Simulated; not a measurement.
# Ta2Ge2, HSE06: a self-consistent calculation at fixed positions

Program: an electronic-structure code (development build), plane waves with its own PAW datasets. The cell is a known structure type with other elements put in, at an estimated volume. It was generated, and needn't be a real material.

## Input

Lengths are in Å, energies in eV and positions fractional. Keys for the starting density, mixing and convergence are left out.

```yaml
crystal:
  lattice:
    - [0.0, 3.363705, 0.0]
    - [3.363705, 0.0, 0.0]
    - [1.681852, 1.681852, -5.752642]
  atoms:
    - { symbol: Ta, position: [0.0, 0.0, 0.0] }
    - { symbol: Ta, position: [0.75, 0.25, 0.5] }
    - { symbol: Ge, position: [0.5, 0.5, 0.0] }
    - { symbol: Ge, position: [0.25, 0.75, 0.5] }
kpoints:
  mp_grid: { grid: [4, 4, 2], shift: [0, 0, 0] }
magnetization:
  spin_polarized: false
scf:
  occupations: { method: gaussian, width: 0.0155 }
hamiltonian:
  pseudopotentials: { kind: paw }
  xc: hse06
basis:
  ecutwfc: 420
```

## Result

The hybrid ran on the mesh above. Its free energy and density were then corrected to a 6×6×3 mesh, by adding the change that a PBE run showed between the two meshes.

- Free energy: -28454.7654 eV per cell, -7113.6914 eV per atom (its zero depends on the PAW datasets)
- Valence electrons: 54
- k-points at the start of the run: 14
- Spin: not polarised

Electrons near each atom are the smooth valence density's integral over a sphere (radii in Å: Ta 1.40, Ge 1.40). The spheres may overlap, only waves up to 11 Å⁻¹ are summed, and the values aren't ionic charges.

| Atom | Electrons |
|---|---|
| Ta 1 | 11.56 |
| Ta 2 | 11.56 |
| Ge 3 | 13.80 |
| Ge 4 | 13.80 |

Long-wave Fourier components of the smooth valence density, as its integral over the cell times exp(-iG·r), in electrons:

| h k l | d, Å | Re | Im |
|---|---|---|---|
| 0 1 0 | 3.229 | -2.99 | 2.99 |
| 0 1 1 | 3.229 | -2.99 | -2.99 |
| 1 0 0 | 3.229 | -2.99 | -2.99 |
| 1 0 1 | 3.229 | -2.99 | 2.99 |
| 0 0 2 | 2.876 | 31.6 | 0.00 |
| 0 1 2 | 2.529 | -3.54 | 3.54 |
| 0 1 -1 | 2.529 | -3.54 | -3.54 |
| 1 0 2 | 2.529 | -3.54 | -3.54 |
| 1 0 -1 | 2.529 | -3.54 | 3.54 |
| 1 -1 1 | 2.198 | 23.8 | 0.00 |
| 1 -1 -1 | 2.198 | 23.8 | 0.00 |
| 1 1 0 | 2.198 | 23.7 | 0.00 |
| 1 1 2 | 2.198 | 23.7 | 0.00 |
| 0 1 3 | 1.899 | -3.93 | -3.93 |

This state isn't known to be the ground state.
